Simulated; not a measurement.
# Co2Sc6C7Br, r2SCAN: a self-consistent calculation at fixed positions

Program: an electronic-structure code (development build), plane waves with its own PAW datasets. The cell is a crystal's, with a point defect. It was generated, and needn't be a real material.

## Input

Lengths are in Å, energies in eV and positions fractional. Keys for the starting density, mixing and convergence are left out.

```yaml
crystal:
  lattice:
    - [5.780397, 0.000238, 0.034495]
    - [2.889941, -6.294996, 0.017609]
    - [1.406484, 0.000383, -5.683992]
  atoms:
    - { symbol: Co, position: [0.244462, 0.997677, 0.75983] }
    - { symbol: Co, position: [0.733127, 0.010401, 0.243438] }
    - { symbol: Sc, position: [0.768818, 0.001501, 0.763097] }
    - { symbol: Sc, position: [0.240131, 0.006585, 0.261671] }
    - { symbol: Sc, position: [0.183261, 0.617962, 0.004094] }
    - { symbol: Sc, position: [0.819263, 0.377935, 0.996978] }
    - { symbol: Sc, position: [0.322533, 0.376632, 0.521592] }
    - { symbol: Sc, position: [0.680131, 0.637732, 0.494498] }
    - { symbol: C, position: [0.520365, 0.739668, 0.91242] }
    - { symbol: C, position: [0.724712, 0.758994, 0.081635] }
    - { symbol: C, position: [0.448709, 0.256503, 0.088438] }
    - { symbol: Br, position: [0.27451, 0.256676, 0.929977] }
    - { symbol: C, position: [0.183325, 0.756874, 0.597071] }
    - { symbol: C, position: [0.055146, 0.752634, 0.438527] }
    - { symbol: C, position: [0.781293, 0.242048, 0.428195] }
    - { symbol: C, position: [0.944929, 0.251192, 0.572002] }
kpoints:
  mp_grid: { grid: [4, 3, 3], shift: [0.0, 0.5, 0.0] }
magnetization:
  spin_polarized: false
scf:
  occupations: { method: gaussian, width: 0.0145 }
  lower_state_search: "off"
hamiltonian:
  pseudopotentials: { kind: paw }
  xc: r2scan
total_charge: -1
basis:
  ecutwfc: 500
```

## Result

- Free energy: -27646.8530 eV per cell, -1727.9283 eV per atom (its zero depends on the PAW datasets)
- Energy extrapolated to zero smearing: -27646.8524 eV per cell
- Valence electrons: 136
- k-points at the start of the run: 19
- Spin: not polarised

Electrons near each atom are the smooth valence density's integral over a sphere (radii in Å: Co 1.39, Sc 1.40, C 1.06, Br 1.40). The spheres may overlap, only waves up to 11 Å⁻¹ are summed, and the values aren't ionic charges.

| Atom | Electrons |
|---|---|
| Co 1 | 17.09 |
| Co 2 | 16.89 |
| Sc 3 | 9.82 |
| Sc 4 | 9.76 |
| Sc 5 | 9.85 |
| Sc 6 | 9.80 |
| Sc 7 | 9.79 |
| Sc 8 | 9.55 |
| C 9 | 3.70 |
| C 10 | 3.75 |
| C 11 | 4.47 |
| Br 12 | 7.82 |
| C 13 | 4.28 |
| C 14 | 4.21 |
| C 15 | 4.08 |
| C 16 | 4.05 |

Long-wave Fourier components of the smooth valence density, as its integral over the cell times exp(-iG·r), in electrons:

| h k l | d, Å | Re | Im |
|---|---|---|---|
| 0 1 0 | 6.295 | 23.8 | -2.89 |
| 0 0 1 | 5.692 | 3.26 | 2.05 |
| 1 0 0 | 5.132 | 0.71 | -2.10 |
| 1 1 0 | 5.131 | 0.07 | 1.53 |
| 1 0 1 | 4.296 | 19.4 | 1.41 |
| 1 1 1 | 4.296 | 13.2 | 2.91 |
| 0 1 -1 | 4.222 | 0.88 | -0.88 |
| 0 1 1 | 4.222 | -0.62 | -2.38 |
| 1 1 -1 | 3.461 | -18.2 | -1.97 |
| 1 0 -1 | 3.461 | -16.8 | -3.25 |
| 1 -1 0 | 3.363 | 0.47 | 0.26 |
| 1 2 0 | 3.362 | 2.62 | -0.41 |
| 0 2 0 | 3.148 | 18.5 | -1.32 |
| 1 -1 1 | 3.091 | -3.89 | 3.88 |

This state isn't known to be the ground state.
